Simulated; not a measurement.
# Au2YbSi2, r2SCANh: a self-consistent calculation at fixed positions

Program: an electronic-structure code (development build), plane waves with its own PAW datasets. The cell is strained, with displaced atoms. It was generated, and needn't be a real material.

## Input

Lengths are in Å, energies in eV and positions fractional. Keys for the starting density, mixing and convergence are left out.

```yaml
crystal:
  lattice:
    - [0.011503, 4.356367, -0.008628]
    - [4.351739, 0.011503, -0.000176]
    - [2.181827, 2.194048, -5.095455]
  atoms:
    - { symbol: Au, position: [0.741143, 0.316004, 0.457185], spin: 0.0 }
    - { symbol: Au, position: [0.323093, 0.767195, 0.472796], spin: 0.0 }
    - { symbol: Yb, position: [0.052238, 0.914459, 0.023584], spin: 1.0 }
    - { symbol: Si, position: [0.451098, 0.340966, 0.212717], spin: 0.0 }
    - { symbol: Si, position: [0.567868, 0.638732, 0.81311], spin: 0.0 }
kpoints:
  mp_grid: { grid: [3, 3, 2], shift: [0, 0, 0] }
magnetization:
  spin_polarized: true
scf:
  occupations: { method: methfessel_paxton, width: 0.0136 }
hamiltonian:
  pseudopotentials: { kind: paw }
  xc: r2scanh
basis:
  ecutwfc: 500
```

## Result

The hybrid ran on the mesh above. Its free energy and density were then corrected to a 5×5×4 mesh, by adding the change that an r2SCAN run showed between the two meshes.

- Free energy: -41406.9789 eV per cell, -8281.3958 eV per atom (its zero depends on the PAW datasets)
- Valence electrons: 70
- k-points at the start of the run: 10
- Spin: collinear
- Total spin moment of the cell: about 0.0 μB

Electrons near each atom are the smooth valence density's integral over a sphere (radii in Å: Au 1.40, Yb 1.40, Si 1.40). The spheres may overlap, only waves up to 11 Å⁻¹ are summed, and the values aren't ionic charges. The spin moments are the program's own, from other spheres that don't overlap.

| Atom | Electrons | Spin moment, μB |
|---|---|---|
| Au 1 | 18.10 | 0.02 |
| Au 2 | 18.07 | 0.02 |
| Yb 3 | 22.12 | 0.08 |
| Si 4 | 4.01 | 0.01 |
| Si 5 | 3.57 | 0.03 |

Long-wave Fourier components of the smooth valence density, as its integral over the cell times exp(-iG·r), in electrons:

| h k l | d, Å | Re | Im |
|---|---|---|---|
| 0 0 1 | 5.091 | -8.99 | -10.1 |
| 1 0 1 | 4.011 | 23.0 | -8.24 |
| 0 1 1 | 4.002 | 16.7 | 7.17 |
| 0 1 0 | 4.002 | 9.67 | 10.8 |
| 1 0 0 | 3.999 | 7.10 | -4.44 |
| 1 1 1 | 3.087 | -4.03 | 6.59 |
| 1 -1 0 | 3.071 | -9.26 | -14.3 |
| 1 0 2 | 2.683 | 5.94 | -10.9 |
| 0 1 2 | 2.676 | 13.7 | 3.47 |
| 0 1 -1 | 2.676 | 16.3 | 7.86 |
| 1 0 -1 | 2.672 | 18.9 | -4.52 |
| 1 1 2 | 2.643 | 36.0 | -1.83 |
| 1 1 0 | 2.636 | 33.6 | -6.05 |
| 1 -1 1 | 2.633 | 25.4 | -7.67 |

This state isn't known to be the ground state.
